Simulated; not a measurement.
# Pb2F2, a composed functional: a self-consistent calculation at fixed positions

Program: an electronic-structure code (development build), plane waves with its own PAW datasets. The cell is a known structure type with other elements put in, at an estimated volume. It was generated, and needn't be a real material.

## Input

Lengths are in Å, energies in eV and positions fractional. Keys for the starting density, mixing and convergence are left out.

```yaml
crystal:
  lattice:
    - [4.053215, 0.0, 0.0]
    - [2.026607, -5.444108, 0.0]
    - [0.0, 0.0, -4.189744]
  atoms:
    - { symbol: Pb, position: [0.398, 0.204, 0.75] }
    - { symbol: Pb, position: [0.602, 0.796, 0.25] }
    - { symbol: F, position: [0.145, 0.71, 0.75] }
    - { symbol: F, position: [0.855, 0.29, 0.25] }
kpoints:
  mp_grid: { grid: [3, 2, 3], shift: [0, 0, 0] }
magnetization:
  spin_polarized: false
scf:
  occupations: { method: fermi_dirac, width: 0.0191 }
hamiltonian:
  pseudopotentials: { kind: paw }
  xc: { exchange: pbesol, correlation: pbesol, exx: { coeff: 0.279 } }
basis:
  ecutwfc: 420
```

## Result

The hybrid ran on the mesh above. Its free energy and density were then corrected to a 5×4×4 mesh, by adding the change that a PBEsol run showed between the two meshes.

- Free energy: -25208.9928 eV per cell, -6302.2482 eV per atom (its zero depends on the PAW datasets)
- Valence electrons: 42
- k-points at the start of the run: 8
- Spin: not polarised

Electrons near each atom are the smooth valence density's integral over a sphere (radii in Å: Pb 1.40, F 0.96). The spheres may overlap, only waves up to 11 Å⁻¹ are summed, and the values aren't ionic charges.

| Atom | Electrons |
|---|---|
| Pb 1 | 11.78 |
| Pb 2 | 11.78 |
| F 3 | 6.64 |
| F 4 | 6.64 |

Long-wave Fourier components of the smooth valence density, as its integral over the cell times exp(-iG·r), in electrons:

| h k l | d, Å | Re | Im |
|---|---|---|---|
| 0 1 0 | 5.444 | 3.09 | 0.00 |
| 1 0 0 | 3.799 | -7.15 | 0.00 |
| 1 1 0 | 3.799 | -7.16 | 0.00 |
| 0 1 1 | 3.320 | 4.24 | 0.00 |
| 0 1 -1 | 3.320 | -4.24 | 0.00 |
| 1 0 1 | 2.814 | 16.7 | 0.00 |
| 1 0 -1 | 2.814 | -16.7 | 0.00 |
| 1 1 1 | 2.814 | -16.7 | 0.00 |
| 1 1 -1 | 2.814 | 16.7 | 0.00 |
| 0 2 0 | 2.722 | -20.3 | 0.00 |
| 1 2 0 | 2.704 | -5.02 | 0.00 |
| 1 -1 0 | 2.704 | -5.02 | 0.00 |
| 0 2 1 | 2.283 | 10.2 | 0.00 |
| 0 2 -1 | 2.283 | -10.2 | 0.00 |

This state isn't known to be the ground state.
